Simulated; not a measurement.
# In4I2Ca2, r2SCAN: a self-consistent calculation at fixed positions

Program: an electronic-structure code (development build), plane waves with its own PAW datasets. The cell is a known structure type with other elements put in, at an estimated volume. It was generated, and needn't be a real material.

## Input

Lengths are in Å, energies in eV and positions fractional. Keys for the starting density, mixing and convergence are left out.

```yaml
crystal:
  lattice:
    - [4.969385, 0.0, 0.0]
    - [2.484692, -5.851972, 0.0]
    - [0.0, 0.0, -8.27258]
  atoms:
    - { symbol: In, position: [0.36418, 0.27164, 0.94871] }
    - { symbol: In, position: [0.63582, 0.72836, 0.44871] }
    - { symbol: In, position: [0.63582, 0.72836, 0.05129] }
    - { symbol: In, position: [0.36418, 0.27164, 0.55129] }
    - { symbol: I, position: [0.78843, 0.42314, 0.75] }
    - { symbol: I, position: [0.21157, 0.57686, 0.25] }
    - { symbol: Ca, position: [0.07451, 0.85098, 0.75] }
    - { symbol: Ca, position: [0.92549, 0.14902, 0.25] }
kpoints:
  mp_grid: { grid: [4, 3, 2], shift: [0.0, 0.0, 0.0] }
magnetization:
  spin_polarized: false
scf:
  occupations: { method: cold, width: 0.1754 }
  lower_state_search: "off"
hamiltonian:
  pseudopotentials: { kind: paw }
  xc: r2scan
basis:
  ecutwfc: 500
```

## Result

- Free energy: -41146.2836 eV per cell, -5143.2854 eV per atom (its zero depends on the PAW datasets)
- Energy extrapolated to zero smearing: -41146.2788 eV per cell
- Valence electrons: 106
- k-points at the start of the run: 14
- Spin: not polarised

Electrons near each atom are the smooth valence density's integral over a sphere (radii in Å: In 1.40, I 1.40, Ca 1.40). The spheres may overlap, only waves up to 11 Å⁻¹ are summed, and the values aren't ionic charges.

| Atom | Electrons |
|---|---|
| In 1 | 11.43 |
| In 2 | 11.43 |
| In 3 | 11.43 |
| In 4 | 11.43 |
| I 5 | 15.14 |
| I 6 | 15.14 |
| Ca 7 | 8.30 |
| Ca 8 | 8.30 |

Long-wave Fourier components of the smooth valence density, as its integral over the cell times exp(-iG·r), in electrons:

| h k l | d, Å | Re | Im |
|---|---|---|---|
| 0 1 0 | 5.852 | -22.0 | 0.00 |
| 0 1 1 | 4.777 | 13.4 | 0.00 |
| 0 1 -1 | 4.777 | -13.4 | 0.00 |
| 1 0 0 | 4.574 | -7.02 | 0.00 |
| 1 1 0 | 4.574 | -7.01 | 0.00 |
| 0 0 2 | 4.136 | -8.35 | 0.00 |
| 1 1 1 | 4.003 | 8.99 | 0.00 |
| 1 1 -1 | 4.003 | -8.99 | 0.00 |
| 1 0 1 | 4.003 | -8.98 | 0.00 |
| 1 0 -1 | 4.003 | 8.98 | 0.00 |
| 0 1 2 | 3.378 | 9.06 | 0.00 |
| 0 1 -2 | 3.378 | 9.06 | 0.00 |
| 1 2 0 | 3.069 | 13.9 | 0.00 |
| 1 -1 0 | 3.069 | 13.9 | 0.00 |

This state isn't known to be the ground state.
